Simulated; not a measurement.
# Se3Sn4, Hartree-Fock: a self-consistent calculation at fixed positions

Program: an electronic-structure code (development build), plane waves with its own PAW datasets. The cell is a crystal's, with a point defect. It was generated, and needn't be a real material.

## Input

Lengths are in Å, energies in eV and positions fractional. Keys for the starting density, mixing and convergence are left out.

```yaml
crystal:
  lattice:
    - [11.487701, -0.220104, 0.031072]
    - [-0.081034, 4.121863, 0.039039]
    - [0.012131, 0.041398, 4.448829]
  atoms:
    - { symbol: Se, position: [0.632194, 0.741684, 0.975845] }
    - { symbol: Se, position: [0.348188, 0.284511, 0.014959] }
    - { symbol: Se, position: [0.139405, 0.755328, 0.512319] }
    - { symbol: Sn, position: [0.117285, 0.261443, 0.093284] }
    - { symbol: Sn, position: [0.380389, 0.774583, 0.620424] }
    - { symbol: Sn, position: [0.617215, 0.256403, 0.391811] }
    - { symbol: Sn, position: [0.886683, 0.770389, 0.888455] }
kpoints:
  mp_grid: { grid: [1, 3, 3], shift: [0, 0, 0] }
magnetization:
  spin_polarized: false
scf:
  occupations: { method: fermi_dirac }
hamiltonian:
  pseudopotentials: { kind: paw }
  xc: hf
basis:
  ecutwfc: 420
```

## Result

The hybrid ran on the mesh above. Its free energy and density were then corrected to a 2×5×4 mesh, by adding the change that a PBE run showed between the two meshes.

- Free energy: -40147.0200 eV per cell, -5735.2886 eV per atom (its zero depends on the PAW datasets)
- Valence electrons: 104
- k-points at the start of the run: 5
- Spin: not polarised

Electrons near each atom are the smooth valence density's integral over a sphere (radii in Å: Se 1.40, Sn 1.40). The spheres may overlap, only waves up to 11 Å⁻¹ are summed, and the values aren't ionic charges.

| Atom | Electrons |
|---|---|
| Se 1 | 15.09 |
| Se 2 | 15.15 |
| Se 3 | 15.10 |
| Sn 4 | 12.00 |
| Sn 5 | 11.99 |
| Sn 6 | 11.91 |
| Sn 7 | 11.84 |

Long-wave Fourier components of the smooth valence density, as its integral over the cell times exp(-iG·r), in electrons:

| h k l | d, Å | Re | Im |
|---|---|---|---|
| 1 0 0 | 11.481 | -9.13 | -13.5 |
| 2 0 0 | 5.740 | -3.71 | -14.7 |
| 0 0 1 | 4.448 | 14.0 | 3.39 |
| 1 0 1 | 4.156 | -1.76 | 8.41 |
| 1 0 -1 | 4.139 | -0.31 | 7.47 |
| 0 1 0 | 4.119 | -1.26 | 13.0 |
| 1 -1 0 | 3.926 | 11.3 | -5.46 |
| 1 1 0 | 3.830 | -7.42 | 8.21 |
| 3 0 0 | 3.827 | 11.9 | -1.27 |
| 2 0 1 | 3.526 | -21.0 | 11.1 |
| 2 0 -1 | 3.506 | 16.6 | 10.6 |
| 2 -1 0 | 3.410 | 1.93 | 0.53 |
| 2 1 0 | 3.287 | 0.25 | 2.03 |
| 0 1 1 | 3.051 | -27.5 | -8.75 |

This state isn't known to be the ground state.
